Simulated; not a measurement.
# ErO4Sb2Br, PBE: a self-consistent calculation at fixed positions

Program: an electronic-structure code (development build), plane waves with its own PAW datasets. The cell is a known structure type with other elements put in, then strained and with its atoms displaced. It was generated, and needn't be a real material.

## Input

Lengths are in Å, energies in eV and positions fractional. Keys for the starting density, mixing and convergence are left out.

```yaml
crystal:
  lattice:
    - [3.840959, 0.005338, 0.001201]
    - [0.005338, 3.846266, 0.006104]
    - [0.002776, 0.014106, 8.876519]
  atoms:
    - { symbol: Er, position: [0.999747, 0.96817, 0.004416] }
    - { symbol: O, position: [0.48656, 0.991473, 0.853885] }
    - { symbol: O, position: [0.009817, 0.473483, 0.850646] }
    - { symbol: O, position: [0.483349, 0.00283, 0.150737] }
    - { symbol: O, position: [0.977778, 0.521801, 0.155688] }
    - { symbol: Sb, position: [0.477408, 0.507498, 0.719172] }
    - { symbol: Sb, position: [0.496305, 0.478701, 0.275118] }
    - { symbol: Br, position: [0.014943, 0.02145, 0.501733] }
kpoints:
  mp_grid: { grid: [5, 5, 2], shift: [0.5, 0.0, 0.5] }
magnetization:
  spin_polarized: true
scf:
  occupations: { method: fermi_dirac }
hamiltonian:
  pseudopotentials: { kind: paw }
  xc: pbe
basis:
  ecutwfc: 420
```

## Result

- Free energy: -30113.8511 eV per cell, -3764.2314 eV per atom (its zero depends on the PAW datasets)
- Energy extrapolated to zero smearing: -30113.8468 eV per cell
- Valence electrons: 83
- k-points at the start of the run: 25
- Spin: collinear
- Total spin moment of the cell: about 3.0 μB

Electrons near each atom are the smooth valence density's integral over a sphere (radii in Å: Er 1.40, O 0.95, Sb 1.40, Br 1.40). The spheres may overlap, only waves up to 11 Å⁻¹ are summed, and the values aren't ionic charges. The spin moments are the program's own, from other spheres that don't overlap.

| Atom | Electrons | Spin moment, μB |
|---|---|---|
| Er 1 | 20.03 | 2.86 |
| O 2 | 5.66 | 0.03 |
| O 3 | 5.67 | 0.02 |
| O 4 | 5.70 | 0.02 |
| O 5 | 5.71 | 0.02 |
| Sb 6 | 12.87 | 0.00 |
| Sb 7 | 12.95 | 0.00 |
| Br 8 | 6.07 | 0.00 |

Long-wave Fourier components of the smooth valence density, as its integral over the cell times exp(-iG·r), in electrons:

| h k l | d, Å | Re | Im |
|---|---|---|---|
| 0 0 1 | 8.877 | 23.1 | -0.80 |
| 0 0 2 | 4.438 | -5.44 | -1.55 |
| 0 1 0 | 3.846 | -0.18 | 1.88 |
| 1 0 0 | 3.841 | 0.04 | -2.63 |
| 0 1 1 | 3.533 | 15.0 | 3.41 |
| 1 0 1 | 3.526 | 17.4 | 0.09 |
| 0 1 -1 | 3.525 | 16.4 | 4.13 |
| 1 0 -1 | 3.524 | 13.7 | 0.58 |
| 0 0 3 | 2.959 | 3.21 | 0.27 |
| 0 1 2 | 2.911 | 34.5 | 2.82 |
| 1 0 2 | 2.905 | 32.7 | 0.92 |
| 1 0 -2 | 2.904 | 31.9 | 1.40 |
| 0 1 -2 | 2.902 | 31.2 | 3.36 |
| 1 1 0 | 2.722 | 14.7 | 2.79 |

This state isn't known to be the ground state. An open f shell has many self-consistent states, and a run often ends in a higher one.
